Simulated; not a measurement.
# Tl4Se4, BLYP: a self-consistent calculation at fixed positions

Program: an electronic-structure code (development build), plane waves with its own PAW datasets. The cell is a known structure type with other elements put in, at an estimated volume. It was generated, and needn't be a real material.

## Input

Lengths are in Å, energies in eV and positions fractional. Keys for the starting density, mixing and convergence are left out.

```yaml
crystal:
  lattice:
    - [-4.00139, 4.00139, 3.494663]
    - [4.00139, -4.00139, 3.494663]
    - [4.00139, 4.00139, -3.494663]
  atoms:
    - { symbol: Tl, position: [0.75, 0.25, 0.5] }
    - { symbol: Tl, position: [0.25, 0.75, 0.5] }
    - { symbol: Tl, position: [0.25, 0.25, 0.0] }
    - { symbol: Tl, position: [0.75, 0.75, 0.0] }
    - { symbol: Se, position: [0.679, 0.179, 0.858] }
    - { symbol: Se, position: [0.179, 0.321, 0.5] }
    - { symbol: Se, position: [0.321, 0.821, 0.142] }
    - { symbol: Se, position: [0.821, 0.679, 0.5] }
kpoints:
  mp_grid: { grid: [4, 4, 3], shift: [0.0, 0.0, 0.0] }
magnetization:
  spin_polarized: false
scf:
  occupations: { method: methfessel_paxton, width: 0.1279 }
  lower_state_search: "off"
hamiltonian:
  pseudopotentials: { kind: paw }
  xc: blyp
basis:
  ecutwfc: 420
```

## Result

- Free energy: -67810.5034 eV per cell, -8476.3129 eV per atom (its zero depends on the PAW datasets)
- Energy extrapolated to zero smearing: -67810.5034 eV per cell
- Valence electrons: 116
- k-points at the start of the run: 17
- Spin: not polarised

Electrons near each atom are the smooth valence density's integral over a sphere (radii in Å: Tl 1.40, Se 1.40). The spheres may overlap, only waves up to 11 Å⁻¹ are summed, and the values aren't ionic charges.

| Atom | Electrons |
|---|---|
| Tl 1 | 11.33 |
| Tl 2 | 11.33 |
| Tl 3 | 11.17 |
| Tl 4 | 11.17 |
| Se 5 | 14.97 |
| Se 6 | 14.97 |
| Se 7 | 14.97 |
| Se 8 | 14.97 |

Long-wave Fourier components of the smooth valence density, as its integral over the cell times exp(-iG·r), in electrons:

| h k l | d, Å | Re | Im |
|---|---|---|---|
| 0 0 1 | 5.659 | -10.5 | 0.00 |
| 1 -1 0 | 5.659 | -10.5 | 0.00 |
| 1 -1 1 | 4.001 | 3.43 | 0.00 |
| 1 -1 -1 | 4.001 | 3.43 | 0.00 |
| 1 1 -1 | 3.495 | 16.1 | 0.00 |
| 0 1 1 | 3.186 | 31.9 | 0.00 |
| 0 1 -2 | 3.186 | -31.9 | 0.00 |
| 1 0 1 | 3.186 | -31.9 | 0.00 |
| 1 0 -2 | 3.186 | 31.9 | 0.00 |
| 1 -2 0 | 3.186 | -31.9 | 0.00 |
| 1 -2 1 | 3.186 | 31.9 | 0.00 |
| 2 -1 0 | 3.186 | 31.9 | 0.00 |
| 2 -1 -1 | 3.186 | -31.9 | 0.00 |
| 0 2 -1 | 2.973 | -8.11 | 0.00 |

This state isn't known to be the ground state.
